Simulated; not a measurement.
# Ni2P2, PBE: a self-consistent calculation at fixed positions

Program: an electronic-structure code (development build), plane waves with its own PAW datasets. The cell is a known structure type with other elements put in, at an estimated volume. It was generated, and needn't be a real material.

## Input

Lengths are in Å, energies in eV and positions fractional. Keys for the starting density, mixing and convergence are left out.

```yaml
crystal:
  lattice:
    - [4.85298735, 2.42649367, 2.42649367]
    - [2.42649367, 4.85298735, 2.42649367]
    - [2.42649367, 2.42649367, 4.85298735]
  atoms:
    - { symbol: Ni, position: [0.0, 0.0, 0.0], spin: 3.0 }
    - { symbol: Ni, position: [0.5, 0.5, 0.5], spin: 3.0 }
    - { symbol: P, position: [0.25, 0.25, 0.25] }
    - { symbol: P, position: [0.75, 0.75, 0.75] }
kpoints:
  mp_grid: { grid: [6, 6, 6], shift: [0.0, 0.0, 0.0] }
magnetization:
  spin_polarized: true
scf:
  occupations: { method: fermi_dirac, width: 0.0829 }
hamiltonian:
  pseudopotentials: { kind: paw }
  xc: pbe
basis:
  ecutwfc: 420
```

## Result

- Free energy: -13191.1213 eV per cell, -3297.7803 eV per atom (its zero depends on the PAW datasets)
- Energy extrapolated to zero smearing: -13191.0896 eV per cell
- Valence electrons: 46
- k-points at the start of the run: 32
- Spin: collinear, with every site's spin moment under 0.01 μB

Electrons near each atom are the smooth valence density's integral over a sphere (radii in Å: Ni 1.38, P 1.39). The spheres may overlap, only waves up to 11 Å⁻¹ are summed, and the values aren't ionic charges.

| Atom | Electrons |
|---|---|
| Ni 1 | 17.73 |
| Ni 2 | 17.73 |
| P 3 | 4.59 |
| P 4 | 4.59 |

Long-wave Fourier components of the smooth valence density, as the integral over the cell of the density times exp(-iG·r), in electrons:

| h k l | d, Å | Re | Im |
|---|---|---|---|
| 0 1 1 | 2.802 | 23.3 | 0.00 |
| 1 0 1 | 2.802 | 23.3 | 0.00 |
| 1 1 0 | 2.802 | 23.3 | 0.00 |
| 2 2 2 | 2.802 | 23.3 | 0.00 |
| 1 2 1 | 2.426 | 25.9 | 0.00 |
| 2 1 1 | 2.426 | 25.9 | 0.00 |
| 1 1 2 | 2.426 | 25.9 | 0.00 |
| 1 -1 0 | 1.716 | 18.1 | 0.00 |
| 0 1 -1 | 1.716 | 18.1 | 0.00 |
| 1 0 -1 | 1.716 | 18.1 | 0.00 |
| 3 3 2 | 1.716 | 18.1 | 0.00 |
| 2 3 3 | 1.716 | 18.1 | 0.00 |
| 3 2 3 | 1.716 | 18.1 | 0.00 |
| 0 2 0 | 1.463 | 15.5 | 0.00 |

This state isn't known to be the ground state.
